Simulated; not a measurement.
# Pt2H8K4Rb, PBE: a self-consistent calculation at fixed positions

Program: an electronic-structure code (development build), plane waves with its own PAW datasets. The cell is a crystal's, with a point defect. It was generated, and needn't be a real material.

## Input

Lengths are in Å, energies in eV and positions fractional. Keys for the starting density, mixing and convergence are left out.

```yaml
crystal:
  lattice:
    - [6.078435, -0.047728, 0.041837]
    - [-0.047728, 6.158507, -0.023999]
    - [0.060596, -0.034761, 8.770273]
  atoms:
    - { symbol: Pt, position: [0.998812, 0.003736, 0.999186] }
    - { symbol: Pt, position: [0.501427, 0.479293, 0.510108] }
    - { symbol: H, position: [0.170076, 0.186924, 0.00158] }
    - { symbol: H, position: [0.302556, 0.702251, 0.494385] }
    - { symbol: H, position: [0.793449, 0.805931, 0.998245] }
    - { symbol: H, position: [0.700949, 0.286106, 0.504731] }
    - { symbol: H, position: [0.999717, 0.007223, 0.197075] }
    - { symbol: H, position: [0.497691, 0.50039, 0.692254] }
    - { symbol: H, position: [0.491251, 0.498697, 0.305313] }
    - { symbol: H, position: [0.984538, 0.010771, 0.811453] }
    - { symbol: K, position: [0.983498, 0.501049, 0.248648] }
    - { symbol: K, position: [0.995549, 0.504236, 0.762817] }
    - { symbol: K, position: [0.509984, 0.991075, 0.248817] }
    - { symbol: K, position: [0.498578, 0.004944, 0.754647] }
    - { symbol: Rb, position: [0.981337, 0.995697, 0.467342] }
kpoints:
  mp_grid: { grid: [3, 3, 2], shift: [0.5, 0.5, 0.0] }
magnetization:
  spin_polarized: false
scf:
  occupations: { method: fermi_dirac }
  lower_state_search: "off"
hamiltonian:
  pseudopotentials: { kind: paw }
  xc: pbe
total_charge: 1
basis:
  ecutwfc: 420
```

## Result

- Free energy: -34600.4625 eV per cell, -2306.6975 eV per atom (its zero depends on the PAW datasets)
- Energy extrapolated to zero smearing: -34600.4625 eV per cell
- Valence electrons: 88
- k-points at the start of the run: 10
- Spin: not polarised

Electrons near each atom are the smooth valence density's integral over a sphere (radii in Å: Pt 1.40, H 0.66, K 1.40, Rb 1.40). The spheres may overlap, only waves up to 11 Å⁻¹ are summed, and the values aren't ionic charges.

| Atom | Electrons |
|---|---|
| Pt 1 | 17.26 |
| Pt 2 | 17.07 |
| H 3 | 0.78 |
| H 4 | 0.62 |
| H 5 | 0.66 |
| H 6 | 0.67 |
| H 7 | 0.68 |
| H 8 | 0.72 |
| H 9 | 0.63 |
| H 10 | 0.69 |
| K 11 | 7.79 |
| K 12 | 7.78 |
| K 13 | 7.79 |
| K 14 | 7.79 |
| Rb 15 | 7.46 |

Long-wave Fourier components of the smooth valence density, as its integral over the cell times exp(-iG·r), in electrons:

| h k l | d, Å | Re | Im |
|---|---|---|---|
| 0 0 1 | 8.770 | -6.53 | -0.50 |
| 0 1 0 | 6.158 | 7.37 | -1.93 |
| 1 0 0 | 6.077 | 7.05 | 2.60 |
| 0 1 -1 | 5.058 | 25.0 | 3.61 |
| 1 0 1 | 5.027 | 27.6 | -2.77 |
| 0 1 1 | 5.021 | 26.3 | -0.70 |
| 1 0 -1 | 4.963 | 25.6 | 1.60 |
| 0 0 2 | 4.385 | 8.31 | 1.99 |
| 1 -1 0 | 4.359 | 11.8 | -1.12 |
| 1 1 0 | 4.292 | 11.9 | 1.78 |
| 1 -1 1 | 3.928 | -1.91 | 1.56 |
| 1 -1 -1 | 3.880 | -3.49 | 2.21 |
| 1 1 1 | 3.862 | -9.48 | -3.10 |
| 1 1 -1 | 3.849 | -8.18 | -2.55 |

This state isn't known to be the ground state.
